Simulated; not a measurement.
# Gd2Si3Ir4, PBE: a self-consistent calculation at fixed positions

Program: an electronic-structure code (development build), plane waves with its own PAW datasets. The cell is a crystal's, with a point defect. It was generated, and needn't be a real material.

## Input

Lengths are in Å, energies in eV and positions fractional. Keys for the starting density, mixing and convergence are left out.

```yaml
crystal:
  lattice:
    - [-2.054537, 1.939323, 4.936751]
    - [3.974671, -0.098911, -0.014305]
    - [-0.197822, 8.08173, -0.210495]
  atoms:
    - { symbol: Gd, position: [0.976467, 0.979224, 0.01948] }
    - { symbol: Gd, position: [0.001056, 0.057396, 0.494322] }
    - { symbol: Si, position: [0.751513, 0.374163, 0.311351] }
    - { symbol: Si, position: [0.249767, 0.645328, 0.205943] }
    - { symbol: Si, position: [0.237225, 0.613517, 0.668567] }
    - { symbol: Ir, position: [0.499946, 0.219536, 0.640376] }
    - { symbol: Ir, position: [0.47719, 0.286447, 0.126154] }
    - { symbol: Ir, position: [0.483811, 0.735184, 0.885253] }
    - { symbol: Ir, position: [0.508547, 0.762535, 0.376018] }
kpoints:
  mp_grid: { grid: [4, 5, 3], shift: [0.5, 0.5, 0.5] }
magnetization:
  spin_polarized: false
scf:
  occupations: { method: fermi_dirac }
  lower_state_search: "off"
hamiltonian:
  pseudopotentials: { kind: paw }
  xc: pbe
basis:
  ecutwfc: 420
```

## Result

- Free energy: -68304.7334 eV per cell, -7589.4148 eV per atom (its zero depends on the PAW datasets)
- Energy extrapolated to zero smearing: -68303.8708 eV per cell
- Valence electrons: 116
- k-points at the start of the run: 30
- Spin: not polarised

Electrons near each atom are the smooth valence density's integral over a sphere (radii in Å: Gd 1.40, Si 1.40, Ir 1.40). The spheres may overlap, only waves up to 11 Å⁻¹ are summed, and the values aren't ionic charges.

| Atom | Electrons |
|---|---|
| Gd 1 | 15.88 |
| Gd 2 | 15.96 |
| Si 3 | 4.13 |
| Si 4 | 4.44 |
| Si 5 | 3.97 |
| Ir 6 | 16.11 |
| Ir 7 | 16.33 |
| Ir 8 | 15.97 |
| Ir 9 | 16.54 |

Long-wave Fourier components of the smooth valence density, as its integral over the cell times exp(-iG·r), in electrons:

| h k l | d, Å | Re | Im |
|---|---|---|---|
| 0 0 1 | 7.616 | -0.41 | -5.63 |
| 1 0 1 | 4.997 | 0.65 | -3.62 |
| 1 0 0 | 4.977 | -26.5 | -3.19 |
| 0 0 2 | 3.808 | 20.0 | -3.23 |
| 1 -1 0 | 3.700 | 21.6 | 6.59 |
| 0 1 0 | 3.677 | 19.4 | -1.13 |
| 1 0 2 | 3.671 | 20.4 | 0.21 |
| 1 0 -1 | 3.647 | -3.12 | 1.20 |
| 1 -1 1 | 3.566 | 6.54 | -8.98 |
| 0 1 1 | 3.424 | -2.72 | 6.82 |
| 0 1 -1 | 3.209 | -3.82 | 4.35 |
| 1 -1 -1 | 3.132 | 4.33 | 1.51 |
| 1 -1 2 | 2.902 | -14.9 | 3.32 |
| 0 1 2 | 2.762 | -14.7 | -0.53 |

This state isn't known to be the ground state.
